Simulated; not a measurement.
# Zn4Na4Al6, PBE: a self-consistent calculation at fixed positions

Program: an electronic-structure code (development build), plane waves with its own PAW datasets. The cell is a known structure type with other elements put in, then strained and with its atoms displaced. It was generated, and needn't be a real material.

## Input

Lengths are in Å, energies in eV and positions fractional. Keys for the starting density, mixing and convergence are left out.

```yaml
crystal:
  lattice:
    - [6.347968, -0.022156, -0.072004]
    - [-0.022659, 6.345417, 0.359642]
    - [-3.034453, 0.325745, 5.853964]
  atoms:
    - { symbol: Zn, position: [0.334142, 0.128781, 0.083842] }
    - { symbol: Zn, position: [0.667977, 0.632645, 0.428691] }
    - { symbol: Zn, position: [0.655122, 0.864497, 0.931191] }
    - { symbol: Zn, position: [0.340217, 0.376918, 0.577571] }
    - { symbol: Na, position: [0.16128, 0.833406, 0.428019] }
    - { symbol: Na, position: [0.848881, 0.332847, 0.091953] }
    - { symbol: Na, position: [0.857508, 0.161112, 0.603419] }
    - { symbol: Na, position: [0.156107, 0.651634, 0.931614] }
    - { symbol: Al, position: [0.374078, 0.438278, 0.244845] }
    - { symbol: Al, position: [0.649707, 0.921538, 0.263098] }
    - { symbol: Al, position: [0.625311, 0.573232, 0.75555] }
    - { symbol: Al, position: [0.38372, 0.083812, 0.760888] }
    - { symbol: Al, position: [0.992143, 0.990106, 0.004019] }
    - { symbol: Al, position: [0.000798, 0.515987, 0.499355] }
kpoints:
  mp_grid: { grid: [3, 3, 3], shift: [0.0, 0.0, 0.5] }
magnetization:
  spin_polarized: false
scf:
  occupations: { method: fermi_dirac }
  lower_state_search: "off"
hamiltonian:
  pseudopotentials: { kind: paw }
  xc: pbe
basis:
  ecutwfc: 420
```

## Result

- Free energy: -22430.2442 eV per cell, -1602.1603 eV per atom (its zero depends on the PAW datasets)
- Energy extrapolated to zero smearing: -22430.1624 eV per cell
- Valence electrons: 102
- k-points at the start of the run: 14
- Spin: not polarised

Electrons near each atom are the smooth valence density's integral over a sphere (radii in Å: Zn 1.40, Na 1.40, Al 1.40). The spheres may overlap, only waves up to 11 Å⁻¹ are summed, and the values aren't ionic charges.

| Atom | Electrons |
|---|---|
| Zn 1 | 11.90 |
| Zn 2 | 12.18 |
| Zn 3 | 12.08 |
| Zn 4 | 12.12 |
| Na 5 | 8.60 |
| Na 6 | 8.55 |
| Na 7 | 8.56 |
| Na 8 | 8.61 |
| Al 9 | 2.50 |
| Al 10 | 2.75 |
| Al 11 | 2.54 |
| Al 12 | 2.79 |
| Al 13 | 2.51 |
| Al 14 | 2.60 |

Long-wave Fourier components of the smooth valence density, as its integral over the cell times exp(-iG·r), in electrons:

| h k l | d, Å | Re | Im |
|---|---|---|---|
| 0 1 0 | 6.317 | -0.94 | 0.90 |
| 0 0 1 | 5.792 | 0.38 | -0.27 |
| 1 0 0 | 5.598 | -5.52 | -0.43 |
| 1 0 -1 | 5.536 | 0.21 | 0.16 |
| 0 1 1 | 4.525 | 14.1 | -0.94 |
| 1 -1 -1 | 4.294 | -3.65 | 0.73 |
| 1 1 0 | 4.287 | -5.56 | -0.66 |
| 1 -1 0 | 4.098 | 5.35 | 1.58 |
| 0 1 -1 | 4.052 | 12.2 | -0.58 |
| 1 1 -1 | 4.043 | -4.48 | -1.41 |
| 1 0 1 | 3.319 | -0.54 | 0.21 |
| 1 0 -2 | 3.280 | 5.50 | -0.50 |
| 2 0 -1 | 3.174 | 0.71 | -2.80 |
| 0 2 0 | 3.158 | -11.4 | -0.91 |

This state isn't known to be the ground state.
